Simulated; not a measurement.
# Zn4Nd4O6, a composed functional: a self-consistent calculation at fixed positions

Program: an electronic-structure code (development build), plane waves with its own PAW datasets. The cell is a known structure type with other elements put in, at an estimated volume. It was generated, and needn't be a real material.

## Input

Lengths are in Å, energies in eV and positions fractional. Keys for the starting density, mixing and convergence are left out.

```yaml
crystal:
  lattice:
    - [6.22092134, 0.0, 0.0]
    - [0.0, 6.36201388, 0.0]
    - [-2.91043931, 0.0, 5.57901162]
  atoms:
    - { symbol: Zn, position: [0.335, 0.122, 0.073] }
    - { symbol: Zn, position: [0.665, 0.622, 0.427] }
    - { symbol: Zn, position: [0.665, 0.878, 0.927] }
    - { symbol: Zn, position: [0.335, 0.378, 0.573] }
    - { symbol: Nd, position: [0.152, 0.846, 0.411] }
    - { symbol: Nd, position: [0.848, 0.346, 0.089] }
    - { symbol: Nd, position: [0.848, 0.154, 0.589] }
    - { symbol: Nd, position: [0.152, 0.654, 0.911] }
    - { symbol: O, position: [0.372, 0.425, 0.247] }
    - { symbol: O, position: [0.628, 0.925, 0.253] }
    - { symbol: O, position: [0.628, 0.575, 0.753] }
    - { symbol: O, position: [0.372, 0.075, 0.747] }
    - { symbol: O, position: [0.0, 0.0, 0.0] }
    - { symbol: O, position: [0.0, 0.5, 0.5] }
kpoints:
  mp_grid: { grid: [3, 3, 3], shift: [0.5, 0.5, 0.5] }
magnetization:
  spin_polarized: false
scf:
  occupations: { method: cold, width: 0.113 }
  lower_state_search: "off"
hamiltonian:
  pseudopotentials: { kind: paw }
  xc:
    exchange: { pbe: { weight: 1.0, kappa: 1.286, mu: 0.1161 } }
    correlation: { pbe: { weight: 1.0, beta: 0.0496 } }
basis:
  ecutwfc: 420
```

## Result

- Free energy: -45378.8998 eV per cell, -3241.3500 eV per atom (its zero depends on the PAW datasets)
- Energy extrapolated to zero smearing: -45378.8359 eV per cell
- Valence electrons: 140
- k-points at the start of the run: 10
- Spin: not polarised

Electrons near each atom are the smooth valence density's integral over a sphere (radii in Å: Zn 1.40, Nd 1.40, O 0.95). The spheres may overlap, only waves up to 11 Å⁻¹ are summed, and the values aren't ionic charges.

| Atom | Electrons |
|---|---|
| Zn 1 | 11.42 |
| Zn 2 | 11.42 |
| Zn 3 | 11.42 |
| Zn 4 | 11.42 |
| Nd 5 | 11.64 |
| Nd 6 | 11.64 |
| Nd 7 | 11.64 |
| Nd 8 | 11.64 |
| O 9 | 5.55 |
| O 10 | 5.55 |
| O 11 | 5.55 |
| O 12 | 5.55 |
| O 13 | 5.63 |
| O 14 | 5.63 |

Long-wave Fourier components of the smooth valence density, as its integral over the cell times exp(-iG·r), in electrons:

| h k l | d, Å | Re | Im |
|---|---|---|---|
| 1 0 0 | 5.516 | -0.62 | 0.00 |
| 0 1 1 | 4.195 | 17.5 | 0.00 |
| 0 1 -1 | 4.195 | 17.5 | 0.00 |
| 1 1 0 | 4.167 | -5.61 | 0.00 |
| 1 -1 0 | 4.167 | 5.61 | 0.00 |
| 1 1 -1 | 4.095 | -6.12 | 0.00 |
| 1 -1 -1 | 4.095 | -6.12 | 0.00 |
| 0 2 0 | 3.181 | 11.1 | 0.00 |
| 1 0 -2 | 3.143 | 21.9 | 0.00 |
| 1 1 1 | 2.889 | -13.1 | 0.00 |
| 1 -1 1 | 2.889 | -13.1 | 0.00 |
| 1 1 -2 | 2.818 | 1.64 | 0.00 |
| 1 -1 -2 | 2.818 | -1.64 | 0.00 |
| 2 1 -1 | 2.793 | 15.0 | 0.00 |

This state isn't known to be the ground state.
